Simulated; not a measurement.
# K4P4Na2In2, r2SCAN: a self-consistent calculation at fixed positions

Program: an electronic-structure code (development build), plane waves with its own PAW datasets. The cell is strained, with displaced atoms. It was generated, and needn't be a real material.

## Input

Lengths are in Å, energies in eV and positions fractional. Keys for the starting density, mixing and convergence are left out.

```yaml
crystal:
  lattice:
    - [0.068764, -0.058106, 6.673757]
    - [6.737926, 0.003431, 0.068988]
    - [3.338424, 7.516153, -3.367687]
  atoms:
    - { symbol: K, position: [0.871441, 0.397962, 0.635875] }
    - { symbol: K, position: [0.15192, 0.543004, 0.393668] }
    - { symbol: K, position: [0.682771, 0.054534, 0.37984] }
    - { symbol: K, position: [0.282622, 0.977056, 0.621113] }
    - { symbol: P, position: [0.547312, 0.619018, 0.216252] }
    - { symbol: P, position: [0.499075, 0.413107, 0.793843] }
    - { symbol: P, position: [0.885581, 0.74496, 0.80981] }
    - { symbol: P, position: [0.140399, 0.141675, 0.170131] }
    - { symbol: Na, position: [0.277119, 0.985835, 0.01958] }
    - { symbol: Na, position: [0.773071, 0.946555, 0.023711] }
    - { symbol: In, position: [0.736925, 0.516374, 0.030835] }
    - { symbol: In, position: [0.229316, 0.550261, 0.982551] }
kpoints:
  mp_grid: { grid: [3, 3, 3], shift: [0.0, 0.5, 0.5] }
magnetization:
  spin_polarized: false
scf:
  occupations: { method: fermi_dirac, width: 0.0133 }
  lower_state_search: "off"
hamiltonian:
  pseudopotentials: { kind: paw }
  xc: r2scan
basis:
  ecutwfc: 500
```

## Result

- Free energy: -23410.4643 eV per cell, -1950.8720 eV per atom (its zero depends on the PAW datasets)
- Energy extrapolated to zero smearing: -23410.4643 eV per cell
- Valence electrons: 100
- k-points at the start of the run: 14
- Spin: not polarised

Electrons near each atom are the smooth valence density's integral over a sphere (radii in Å: K 1.40, P 1.39, Na 1.40, In 1.40). The spheres may overlap, only waves up to 11 Å⁻¹ are summed, and the values aren't ionic charges.

| Atom | Electrons |
|---|---|
| K 1 | 7.85 |
| K 2 | 7.84 |
| K 3 | 7.84 |
| K 4 | 7.83 |
| P 5 | 4.44 |
| P 6 | 4.35 |
| P 7 | 4.64 |
| P 8 | 4.31 |
| Na 9 | 8.51 |
| Na 10 | 8.31 |
| In 11 | 11.53 |
| In 12 | 11.62 |

Long-wave Fourier components of the smooth valence density, as its integral over the cell times exp(-iG·r), in electrons:

| h k l | d, Å | Re | Im |
|---|---|---|---|
| 0 0 1 | 7.484 | 22.8 | -2.00 |
| 0 1 1 | 6.146 | -6.38 | 6.27 |
| 0 1 0 | 6.140 | -8.66 | 5.51 |
| 1 0 -1 | 6.134 | -3.78 | -1.85 |
| 1 0 0 | 6.055 | 2.78 | -0.45 |
| 1 1 0 | 4.790 | -2.78 | -2.79 |
| 1 -1 -1 | 4.693 | 2.55 | -1.56 |
| 1 1 -1 | 4.056 | -2.94 | -2.42 |
| 1 0 -2 | 4.030 | 2.03 | -1.25 |
| 1 1 1 | 4.013 | 7.56 | -0.37 |
| 0 1 2 | 4.012 | -4.03 | 0.66 |
| 0 1 -1 | 4.007 | -5.18 | 11.8 |
| 1 -1 -2 | 4.000 | 7.96 | 5.78 |
| 1 0 1 | 3.963 | -0.52 | 3.57 |

This state isn't known to be the ground state.
